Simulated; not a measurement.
# Pd2Eu2Tl4, PBE: a self-consistent calculation at fixed positions

Program: an electronic-structure code (development build), plane waves with its own PAW datasets. The cell is disordered. It was generated, and needn't be a real material.

## Input

Lengths are in Å, energies in eV and positions fractional. Keys for the starting density, mixing and convergence are left out.

```yaml
crystal:
  lattice:
    - [5.134412, -0.661783, 1.063537]
    - [-0.492598, 7.197991, 0.012006]
    - [0.462326, 0.117246, 6.191571]
  atoms:
    - { symbol: Pd, position: [0.320748, 0.815561, 0.470384] }
    - { symbol: Pd, position: [0.74559, 0.034082, 0.638009] }
    - { symbol: Eu, position: [0.820573, 0.548245, 0.817346] }
    - { symbol: Eu, position: [0.326429, 0.286494, 0.587533] }
    - { symbol: Tl, position: [0.238493, 0.513778, 0.171415] }
    - { symbol: Tl, position: [0.617839, 0.103849, 0.123724] }
    - { symbol: Tl, position: [0.211805, 0.915475, 0.923088] }
    - { symbol: Tl, position: [0.841921, 0.74091, 0.337494] }
kpoints:
  mp_grid: { grid: [4, 3, 3], shift: [0.5, 0.0, 0.5] }
magnetization:
  spin_polarized: false
scf:
  occupations: { method: fermi_dirac }
  lower_state_search: "off"
hamiltonian:
  pseudopotentials: { kind: paw }
  xc: pbe
basis:
  ecutwfc: 420
```

## Result

- Free energy: -77242.7139 eV per cell, -9655.3392 eV per atom (its zero depends on the PAW datasets)
- Energy extrapolated to zero smearing: -77241.7885 eV per cell
- Valence electrons: 122
- k-points at the start of the run: 18
- Spin: not polarised

Electrons near each atom are the smooth valence density's integral over a sphere (radii in Å: Pd 1.40, Eu 1.40, Tl 1.40). The spheres may overlap, only waves up to 11 Å⁻¹ are summed, and the values aren't ionic charges.

| Atom | Electrons |
|---|---|
| Pd 1 | 17.21 |
| Pd 2 | 17.12 |
| Eu 3 | 14.73 |
| Eu 4 | 14.71 |
| Tl 5 | 11.33 |
| Tl 6 | 11.28 |
| Tl 7 | 11.39 |
| Tl 8 | 11.41 |

Long-wave Fourier components of the smooth valence density, as its integral over the cell times exp(-iG·r), in electrons:

| h k l | d, Å | Re | Im |
|---|---|---|---|
| 0 1 0 | 7.064 | 12.1 | 12.8 |
| 0 0 1 | 5.963 | -15.6 | 8.27 |
| 1 0 0 | 4.982 | -6.20 | -2.90 |
| 0 1 1 | 4.725 | 1.34 | 1.19 |
| 1 -1 0 | 4.526 | -13.9 | -5.45 |
| 1 0 1 | 4.488 | -2.70 | 9.15 |
| 0 1 -1 | 4.405 | -19.4 | -8.40 |
| 1 -1 1 | 4.031 | 2.22 | -7.02 |
| 1 1 0 | 3.731 | -7.70 | 17.1 |
| 1 1 1 | 3.584 | 12.6 | -7.03 |
| 0 2 0 | 3.532 | 8.13 | -0.41 |
| 1 0 -1 | 3.387 | 17.0 | 1.86 |
| 1 -1 -1 | 3.291 | -14.0 | -14.4 |
| 1 -2 0 | 3.204 | -25.9 | 20.6 |

This state isn't known to be the ground state.
